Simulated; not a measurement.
# CuTiS2, PBE: a self-consistent calculation at fixed positions

Program: an electronic-structure code (development build), plane waves with its own PAW datasets. The cell is a known structure type with other elements put in, at an estimated volume. It was generated, and needn't be a real material.

## Input

Lengths are in Å, energies in eV and positions fractional. Keys for the starting density, mixing and convergence are left out.

```yaml
crystal:
  lattice:
    - [1.76358263, 3.05461254, 0.0]
    - [-1.76358263, 3.05461254, 0.0]
    - [0.0, -2.03640769, 6.30247344]
  atoms:
    - { symbol: Cu, position: [0.1475, 0.1475, 0.4425], spin: 1, spin_axis: [1.0, 0.0, 0.0] }
    - { symbol: Ti, position: [0.0, 0.0, 0.0], spin: 1, spin_axis: [1.0, 0.0, 0.0] }
    - { symbol: S, position: [0.2661, 0.2661, 0.7983] }
    - { symbol: S, position: [0.7417, 0.7417, 0.2251] }
kpoints:
  mp_grid: { grid: [6, 6, 3], shift: [0.0, 0.0, 0.5] }
magnetization:
  noncollinear: true
  spin_orbit: false
  spin_spiral: { q: [0.25, 0.0, 0.0] }
scf:
  occupations: { method: fermi_dirac }
hamiltonian:
  pseudopotentials: { kind: paw }
  xc: pbe
basis:
  ecutwfc: 420
```

## Result

- Free energy: -10932.6655 eV per cell, -2733.1664 eV per atom (its zero depends on the PAW datasets)
- Energy extrapolated to zero smearing: -10932.6233 eV per cell
- Valence electrons: 43
- k-points at the start of the run: 56
- Spin: spinor wavefunctions, with every site's spin moment under 0.01 μB

Electrons near each atom are the smooth valence density's integral over a sphere (radii in Å: Cu 1.40, Ti 1.40, S 1.32). The spheres may overlap, only waves up to 11 Å⁻¹ are summed, and the values aren't ionic charges.

| Atom | Electrons |
|---|---|
| Cu 1 | 18.53 |
| Ti 2 | 11.12 |
| S 3 | 5.56 |
| S 4 | 5.53 |

Long-wave Fourier components of the smooth valence density, as its integral over the cell times exp(-iG·r), in electrons:

| h k l | d, Å | Re | Im |
|---|---|---|---|
| 0 0 1 | 6.303 | -3.86 | -6.39 |
| 0 0 2 | 3.151 | 13.6 | 10.6 |
| 1 0 0 | 3.015 | 15.6 | -11.7 |
| 0 1 0 | 3.015 | 15.6 | -11.7 |
| 1 1 -1 | 3.015 | 15.6 | 11.7 |
| 1 0 -1 | 2.907 | -1.82 | 13.5 |
| 0 1 -1 | 2.907 | -1.81 | 13.5 |
| 1 1 0 | 2.907 | -1.82 | -13.5 |
| 0 1 1 | 2.566 | -1.42 | 6.83 |
| 1 0 1 | 2.566 | -1.42 | 6.83 |
| 1 1 -2 | 2.566 | -1.42 | -6.83 |
| 0 1 -2 | 2.376 | 3.66 | -13.0 |
| 1 0 -2 | 2.376 | 3.66 | -13.0 |
| 1 1 1 | 2.376 | 3.66 | 13.0 |

This state isn't known to be the ground state.
